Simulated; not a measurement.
# Al2O6B2, a composed functional: a self-consistent calculation at fixed positions

Program: an electronic-structure code (development build), plane waves with its own PAW datasets. The cell is a known structure type with other elements put in, at an estimated volume. It was generated, and needn't be a real material.

## Input

Lengths are in Å, energies in eV and positions fractional. Keys for the starting density, mixing and convergence are left out.

```yaml
crystal:
  lattice:
    - [2.242541, 3.884191, 0.0]
    - [-2.242541, 3.884191, 0.0]
    - [-2.242541, 1.294727, 4.786742]
  atoms:
    - { symbol: Al, position: [0.0, 0.0, 0.0] }
    - { symbol: Al, position: [0.5, 0.0, 0.5] }
    - { symbol: O, position: [0.9638, 0.7862, 0.75] }
    - { symbol: O, position: [0.25, 0.2138, 0.75] }
    - { symbol: O, position: [0.5362, 0.5, 0.75] }
    - { symbol: O, position: [0.0362, 0.2138, 0.25] }
    - { symbol: O, position: [0.75, 0.7862, 0.25] }
    - { symbol: O, position: [0.4638, 0.5, 0.25] }
    - { symbol: B, position: [0.25, 0.5, 0.75] }
    - { symbol: B, position: [0.75, 0.5, 0.25] }
kpoints:
  mp_grid: { grid: [5, 5, 4], shift: [0.0, 0.5, 0.0] }
magnetization:
  spin_polarized: false
scf:
  occupations: { method: cold, width: 0.0637 }
  lower_state_search: "off"
hamiltonian:
  pseudopotentials: { kind: paw }
  xc: { exchange: { rpw86: 0.47, rpbe: 0.53 }, correlation: pbe }
basis:
  ecutwfc: 420
```

## Result

- Free energy: -4840.0791 eV per cell, -484.0079 eV per atom (its zero depends on the PAW datasets)
- Energy extrapolated to zero smearing: -4840.0791 eV per cell
- Valence electrons: 48
- k-points at the start of the run: 33
- Spin: not polarised

Electrons near each atom are the smooth valence density's integral over a sphere (radii in Å: Al 1.40, O 0.95, B 1.15). The spheres may overlap, only waves up to 11 Å⁻¹ are summed, and the values aren't ionic charges.

| Atom | Electrons |
|---|---|
| Al 1 | 2.80 |
| Al 2 | 2.80 |
| O 3 | 6.05 |
| O 4 | 6.05 |
| O 5 | 6.05 |
| O 6 | 6.05 |
| O 7 | 6.05 |
| O 8 | 6.05 |
| B 9 | 6.69 |
| B 10 | 6.69 |

Long-wave Fourier components of the smooth valence density, as its integral over the cell times exp(-iG·r), in electrons:

| h k l | d, Å | Re | Im |
|---|---|---|---|
| 0 1 0 | 3.416 | -6.91 | 0.00 |
| 1 0 -1 | 3.416 | -6.91 | 0.00 |
| 1 1 1 | 3.416 | -6.91 | 0.00 |
| 1 0 1 | 2.636 | 6.84 | 0.00 |
| 0 1 2 | 2.636 | 6.84 | 0.00 |
| 1 1 -1 | 2.636 | 6.84 | 0.00 |
| 0 0 2 | 2.393 | -24.6 | 0.00 |
| 1 -1 -1 | 2.243 | -8.28 | 0.00 |
| 1 2 1 | 2.243 | -8.28 | 0.00 |
| 2 1 0 | 2.243 | -8.28 | 0.00 |
| 1 -1 0 | 2.031 | 15.1 | 0.00 |
| 1 -1 -2 | 2.031 | -15.1 | 0.00 |
| 1 2 0 | 2.031 | -15.1 | 0.00 |
| 1 2 2 | 2.031 | 15.1 | 0.00 |

This state isn't known to be the ground state.
